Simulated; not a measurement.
# SbSc, a composed functional: a self-consistent calculation at fixed positions

Program: an electronic-structure code (development build), plane waves with its own PAW datasets. The cell is a known structure type with other elements put in, at an estimated volume. It was generated, and needn't be a real material.

## Input

Lengths are in Å, energies in eV and positions fractional. Keys for the starting density, mixing and convergence are left out.

```yaml
crystal:
  lattice:
    - [0.0, 2.89026, 2.89026]
    - [2.89026, 0.0, 2.89026]
    - [2.89026, 2.89026, 0.0]
  atoms:
    - { symbol: Sb, position: [0.5, 0.5, 0.5] }
    - { symbol: Sc, position: [0.0, 0.0, 0.0] }
kpoints:
  mp_grid: { grid: [5, 5, 5], shift: [0.0, 0.0, 0.0] }
magnetization:
  spin_polarized: false
scf:
  occupations: { method: fermi_dirac }
  lower_state_search: "off"
hamiltonian:
  pseudopotentials: { kind: paw }
  xc: { exchange: { slater: 0.3, pbe: 0.7 }, correlation: vwn5 }
basis:
  ecutwfc: 420
```

## Result

- Free energy: -8620.3850 eV per cell, -4310.1925 eV per atom (its zero depends on the PAW datasets)
- Energy extrapolated to zero smearing: -8620.3776 eV per cell
- Valence electrons: 26
- k-points at the start of the run: 10
- Spin: not polarised

Electrons near each atom are the smooth valence density's integral over a sphere (radii in Å: Sb 1.40, Sc 1.40). The spheres may overlap, only waves up to 11 Å⁻¹ are summed, and the values aren't ionic charges.

| Atom | Electrons |
|---|---|
| Sb 1 | 13.41 |
| Sc 2 | 9.57 |

Long-wave Fourier components of the smooth valence density, as its integral over the cell times exp(-iG·r), in electrons:

| h k l | d, Å | Re | Im |
|---|---|---|---|
| 0 0 1 | 3.337 | -2.88 | 0.00 |
| 0 1 0 | 3.337 | -2.88 | 0.00 |
| 1 0 0 | 3.337 | -2.88 | 0.00 |
| 1 1 1 | 3.337 | -2.88 | 0.00 |
| 0 1 1 | 2.890 | 14.8 | 0.00 |
| 1 0 1 | 2.890 | 14.8 | 0.00 |
| 1 1 0 | 2.890 | 14.8 | 0.00 |
| 0 1 -1 | 2.044 | 10.2 | 0.00 |
| 1 0 -1 | 2.044 | 10.2 | 0.00 |
| 1 1 2 | 2.044 | 10.2 | 0.00 |
| 1 2 1 | 2.044 | 10.2 | 0.00 |
| 1 -1 0 | 2.044 | 10.2 | 0.00 |
| 2 1 1 | 2.044 | 10.2 | 0.00 |
| 0 1 2 | 1.743 | -1.51 | 0.00 |

This state isn't known to be the ground state.
